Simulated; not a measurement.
# S4TiZr, a composed functional: a self-consistent calculation at fixed positions

Program: an electronic-structure code (development build), plane waves with its own PAW datasets. The cell is a known structure type with other elements put in, then strained and with its atoms displaced. It was generated, and needn't be a real material.

## Input

Lengths are in Å, energies in eV and positions fractional. Keys for the starting density, mixing and convergence are left out.

```yaml
crystal:
  lattice:
    - [5.914511, -0.058423, 0.018846]
    - [-0.03514, 3.444118, -0.016341]
    - [0.019155, -0.027614, 6.046601]
  atoms:
    - { symbol: S, position: [0.237871, 0.01923, 0.338776] }
    - { symbol: S, position: [0.755134, 0.993894, 0.662146] }
    - { symbol: Ti, position: [0.003691, 0.003696, 0.001816], spin: 1.0 }
    - { symbol: S, position: [0.235402, 0.474405, 0.824059] }
    - { symbol: S, position: [0.757194, 0.496027, 0.163535] }
    - { symbol: Zr, position: [0.000472, 0.494999, 0.519677] }
kpoints:
  mp_grid: { grid: [2, 3, 2], shift: [0, 0, 0] }
magnetization:
  spin_polarized: true
scf:
  occupations: { method: gaussian, width: 0.0142 }
hamiltonian:
  pseudopotentials: { kind: paw }
  xc: { preset: r2scan0, exx: 0.3 }
basis:
  ecutwfc: 500
```

## Result

The hybrid ran on the mesh above. Its free energy and density were then corrected to a 3×5×3 mesh, by adding the change that an r2SCAN run showed between the two meshes.

- Free energy: -10328.4808 eV per cell, -1721.4135 eV per atom (its zero depends on the PAW datasets)
- Valence electrons: 48
- k-points at the start of the run: 8
- Spin: collinear, with every site's spin moment under 0.01 μB

Electrons near each atom are the smooth valence density's integral over a sphere (radii in Å: S 1.32, Ti 1.40, Zr 1.40). The spheres may overlap, only waves up to 11 Å⁻¹ are summed, and the values aren't ionic charges.

| Atom | Electrons |
|---|---|
| S 1 | 5.50 |
| S 2 | 5.54 |
| Ti 3 | 10.84 |
| S 4 | 5.54 |
| S 5 | 5.39 |
| Zr 6 | 10.33 |

Long-wave Fourier components of the smooth valence density, as its integral over the cell times exp(-iG·r), in electrons:

| h k l | d, Å | Re | Im |
|---|---|---|---|
| 0 0 1 | 6.046 | 0.15 | 1.24 |
| 1 0 0 | 5.913 | 20.9 | -0.21 |
| 1 0 1 | 4.241 | 1.06 | 1.07 |
| 1 0 -1 | 4.215 | 0.79 | -0.78 |
| 0 1 0 | 3.443 | 1.13 | -1.30 |
| 0 0 2 | 3.023 | 7.58 | -1.84 |
| 0 1 -1 | 3.004 | 7.52 | 0.78 |
| 1 -1 0 | 3.002 | 2.01 | 0.32 |
| 0 1 1 | 2.981 | 7.50 | -0.96 |
| 2 0 0 | 2.957 | 2.69 | -0.82 |
| 1 1 0 | 2.950 | 0.45 | -0.59 |
| 1 -1 1 | 2.701 | 3.70 | -1.02 |
| 1 0 2 | 2.699 | 18.6 | -1.14 |
| 1 0 -2 | 2.685 | 3.58 | 1.38 |

This state isn't known to be the ground state. A hybrid can settle in a wrong state on a partly filled d or f shell, so these values are doubtful.
